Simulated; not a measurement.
# C6NH13, r2SCAN: a self-consistent calculation at fixed positions

Program: an electronic-structure code (development build), plane waves with its own PAW datasets. The system is an isolated atom, molecule or cluster in a periodic box.

## Input

Lengths are in Å, energies in eV and positions fractional. Keys for the starting density, mixing and convergence are left out.

```yaml
crystal:
  lattice:
    - [16.214772, 0.0, 0.0]
    - [0.0, 15.580392, 0.0]
    - [0.0, 0.0, 14.715]
  atoms:
    - { symbol: C, position: [0.462182408, 0.391595662, 0.413856463] }
    - { symbol: C, position: [0.389213132, 0.449214773, 0.441454795] }
    - { symbol: C, position: [0.394620237, 0.507170564, 0.508450852] }
    - { symbol: C, position: [0.473116069, 0.515250648, 0.565973245] }
    - { symbol: C, position: [0.513367514, 0.601142214, 0.540072993] }
    - { symbol: "N", position: [0.551042188, 0.596827772, 0.451156671] }
    - { symbol: C, position: [0.625575331, 0.54997852, 0.456078227] }
    - { symbol: H, position: [0.509604148, 0.428660372, 0.39192471] }
    - { symbol: H, position: [0.440591578, 0.347907545, 0.368368057] }
    - { symbol: H, position: [0.480509535, 0.356957033, 0.477492383] }
    - { symbol: H, position: [0.334296158, 0.446677393, 0.406256171] }
    - { symbol: H, position: [0.342747567, 0.546592192, 0.522190187] }
    - { symbol: H, position: [0.456909784, 0.518787669, 0.631631943] }
    - { symbol: H, position: [0.514056608, 0.465634628, 0.547357139] }
    - { symbol: H, position: [0.472419569, 0.652092455, 0.543395944] }
    - { symbol: H, position: [0.560174634, 0.619832043, 0.589194883] }
    - { symbol: H, position: [0.515709579, 0.564107882, 0.412944202] }
    - { symbol: H, position: [0.610675182, 0.477817311, 0.464855599] }
    - { symbol: H, position: [0.660918185, 0.569605616, 0.517267458] }
    - { symbol: H, position: [0.665703842, 0.553636065, 0.397293579] }
kpoints:
  mp_grid: { grid: [1, 1, 1], shift: [0.0, 0.0, 0.0] }
magnetization:
  spin_polarized: false
scf:
  occupations: { method: cold, width: 0.1221 }
  lower_state_search: "off"
hamiltonian:
  pseudopotentials: { kind: paw }
  xc: r2scan
basis:
  ecutwfc: 500
```

## Result

- Free energy: -2102.7449 eV per cell, -105.1372 eV per atom (its zero depends on the PAW datasets)
- Energy extrapolated to zero smearing: -2102.7449 eV per cell
- Valence electrons: 42
- k-points at the start of the run: 1
- Spin: not polarised

Electrons near each atom are the smooth valence density's integral over a sphere (radii in Å: C 1.06, N 1.02, H 0.66). The spheres may overlap, only waves up to 11 Å⁻¹ are summed, and the values aren't ionic charges.

| Atom | Electrons |
|---|---|
| C 1 | 4.76 |
| C 2 | 4.65 |
| C 3 | 4.64 |
| C 4 | 4.80 |
| C 5 | 4.84 |
| N 6 | 5.68 |
| C 7 | 4.74 |
| H 8 | 0.98 |
| H 9 | 0.98 |
| H 10 | 0.84 |
| H 11 | 0.96 |
| H 12 | 0.91 |
| H 13 | 1.00 |
| H 14 | 0.93 |
| H 15 | 0.97 |
| H 16 | 0.90 |
| H 17 | 1.12 |
| H 18 | 0.83 |
| H 19 | 0.87 |
| H 20 | 0.89 |

Long-wave Fourier components of the smooth valence density, as its integral over the cell times exp(-iG·r), in electrons:

| h k l | d, Å | Re | Im |
|---|---|---|---|
| 1 0 0 | 16.215 | -35.7 | -1.49 |
| 0 1 0 | 15.580 | -36.3 | 3.60 |
| 0 0 1 | 14.715 | -37.9 | -4.56 |
| 1 1 0 | 11.235 | 26.4 | -1.56 |
| 1 -1 0 | 11.235 | 34.7 | 4.59 |
| 1 0 1 | 10.897 | 32.3 | 4.53 |
| 1 0 -1 | 10.897 | 31.9 | -2.12 |
| 0 1 1 | 10.698 | 30.3 | -0.23 |
| 0 1 -1 | 10.698 | 35.4 | -7.36 |
| 1 1 1 | 8.930 | -21.8 | 1.00 |
| 1 1 -1 | 8.930 | -25.9 | 2.98 |
| 1 -1 1 | 8.930 | -34.0 | -8.48 |
| 1 -1 -1 | 8.930 | -28.4 | -0.62 |
| 2 0 0 | 8.107 | 21.0 | 2.65 |

This state isn't known to be the ground state.
